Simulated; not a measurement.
# H2Ge2Sr2Ir2, PBE: a self-consistent calculation at fixed positions

Program: an electronic-structure code (development build), plane waves with its own PAW datasets. The cell is a known structure type with other elements put in, at an estimated volume. It was generated, and needn't be a real material.

## Input

Lengths are in Å, energies in eV and positions fractional. Keys for the starting density, mixing and convergence are left out.

```yaml
crystal:
  lattice:
    - [0.0, 7.31360438, 0.0]
    - [4.22251335, 0.0, 0.0]
    - [0.0, 0.0, 4.98799391]
  atoms:
    - { symbol: H, position: [0.16665, 0.50005, 0.9067] }
    - { symbol: H, position: [0.66665, 5.0e-05, 0.9067] }
    - { symbol: Ge, position: [0.33335, 0.99995, 0.4352] }
    - { symbol: Ge, position: [0.83335, 0.49995, 0.4352] }
    - { symbol: Sr, position: [0.0, 0.0, 0.0] }
    - { symbol: Sr, position: [0.5, 0.5, 0.0] }
    - { symbol: Ir, position: [0.16665, 0.50005, 0.5567] }
    - { symbol: Ir, position: [0.66665, 5.0e-05, 0.5567] }
kpoints:
  mp_grid: { grid: [3, 4, 4], shift: [0.5, 0.5, 0.5] }
magnetization:
  spin_polarized: false
scf:
  occupations: { method: fermi_dirac }
hamiltonian:
  pseudopotentials: { kind: paw }
  xc: pbe
basis:
  ecutwfc: 420
```

## Result

- Free energy: -39584.5107 eV per cell, -4948.0638 eV per atom (its zero depends on the PAW datasets)
- Energy extrapolated to zero smearing: -39584.4566 eV per cell
- Valence electrons: 84
- k-points at the start of the run: 24
- Spin: not polarised

Electrons near each atom are the smooth valence density's integral over a sphere (radii in Å: H 0.66, Ge 1.40, Sr 1.40, Ir 1.40). The spheres may overlap, only waves up to 11 Å⁻¹ are summed, and the values aren't ionic charges.

| Atom | Electrons |
|---|---|
| H 1 | 0.69 |
| H 2 | 0.69 |
| Ge 3 | 13.07 |
| Ge 4 | 13.07 |
| Sr 5 | 8.05 |
| Sr 6 | 8.05 |
| Ir 7 | 16.01 |
| Ir 8 | 16.01 |

Long-wave Fourier components of the smooth valence density, as its integral over the cell times exp(-iG·r), in electrons:

| h k l | d, Å | Re | Im |
|---|---|---|---|
| 0 0 1 | 4.988 | -32.4 | 1.19 |
| 1 1 0 | 3.657 | -11.8 | 3.29 |
| 1 -1 0 | 3.657 | -11.8 | 3.29 |
| 2 0 0 | 3.657 | -11.8 | -3.30 |
| 1 1 1 | 2.949 | 13.2 | 0.39 |
| 1 1 -1 | 2.949 | 39.5 | 0.37 |
| 1 -1 1 | 2.949 | 13.3 | 0.39 |
| 1 -1 -1 | 2.949 | 39.5 | 0.37 |
| 2 0 1 | 2.949 | 39.5 | -0.37 |
| 2 0 -1 | 2.949 | 13.2 | -0.38 |
| 0 0 2 | 2.494 | 31.3 | 3.09 |
| 0 2 0 | 2.111 | 33.7 | 0.00 |
| 3 1 0 | 2.111 | 33.7 | 0.00 |
| 3 -1 0 | 2.111 | 33.7 | 0.00 |

This state isn't known to be the ground state.
